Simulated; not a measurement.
# Co2Sn2Ce2, PBE +U: a self-consistent calculation at fixed positions

Program: an electronic-structure code (development build), plane waves with its own PAW datasets. The cell is a known structure type with other elements put in, at an estimated volume. It was generated, and needn't be a real material.

## Input

Lengths are in Å, energies in eV and positions fractional. Keys for the starting density, mixing and convergence are left out.

```yaml
crystal:
  lattice:
    - [4.47184046, 0.0, 0.0]
    - [-2.23592073, 3.87273222, 0.0]
    - [0.0, 0.0, 8.22897457]
  atoms:
    - { symbol: Co, position: [0.3333, 0.6667, 0.25] }
    - { symbol: Co, position: [0.6666, 0.3333, 0.75] }
    - { symbol: Sn, position: [0.3333, 0.6667, 0.75] }
    - { symbol: Sn, position: [0.6666, 0.3333, 0.25] }
    - { symbol: Ce, position: [0.0, 0.0, 0.0] }
    - { symbol: Ce, position: [0.0, 0.0, 0.5] }
kpoints:
  mp_grid: { grid: [5, 5, 3], shift: [0.0, 0.0, 0.5] }
magnetization:
  spin_polarized: true
scf:
  occupations: { method: cold, width: 0.0224 }
hamiltonian:
  pseudopotentials: { kind: paw }
  xc: pbe
  hubbard:
    projectors: all-electron-ortho-atomic
    sites: [{ species: Ce, l: f, u_eff: 6.5 }]
basis:
  ecutwfc: 420
```

## Result

- Free energy: -35452.2777 eV per cell, -5908.7130 eV per atom (its zero depends on the PAW datasets)
- Energy extrapolated to zero smearing: -35452.2775 eV per cell
- Valence electrons: 86
- k-points at the start of the run: 38 (the crystal's symmetry wasn't imposed)
- Spin: collinear
- Total spin moment of the cell: about 2.0 μB

Electrons near each atom are the smooth valence density's integral over a sphere (radii in Å: Co 1.39, Sn 1.40, Ce 1.40). The spheres may overlap, only waves up to 11 Å⁻¹ are summed, and the values aren't ionic charges. The spin moments are the program's own, from other spheres that don't overlap.

| Atom | Electrons | Spin moment, μB |
|---|---|---|
| Co 1 | 16.55 | -0.81 |
| Co 2 | 16.56 | 0.76 |
| Sn 3 | 12.46 | -0.01 |
| Sn 4 | 12.47 | 0.00 |
| Ce 5 | 9.29 | 1.00 |
| Ce 6 | 9.29 | 1.00 |

Long-wave Fourier components of the smooth valence density, as its integral over the cell times exp(-iG·r), in electrons:

| h k l | d, Å | Re | Im |
|---|---|---|---|
| 0 0 2 | 4.114 | -35.5 | 0.00 |
| 0 1 0 | 3.873 | -11.0 | 0.00 |
| 1 -1 0 | 3.873 | -11.0 | -0.01 |
| 1 0 0 | 3.873 | -11.0 | 0.00 |
| 0 1 1 | 3.504 | 7.51 | 0.00 |
| 0 1 -1 | 3.504 | -7.51 | 0.00 |
| 1 -1 1 | 3.504 | 7.50 | 0.00 |
| 1 -1 -1 | 3.504 | -7.50 | 0.00 |
| 1 0 1 | 3.504 | -7.50 | 0.00 |
| 1 0 -1 | 3.504 | 7.50 | 0.00 |
| 0 1 2 | 2.820 | 28.0 | 0.00 |
| 0 1 -2 | 2.820 | 28.0 | 0.00 |
| 1 -1 2 | 2.820 | 28.0 | 0.01 |
| 1 -1 -2 | 2.820 | 28.0 | 0.01 |

This state isn't known to be the ground state. An open f shell has many self-consistent states, and a run often ends in a higher one.
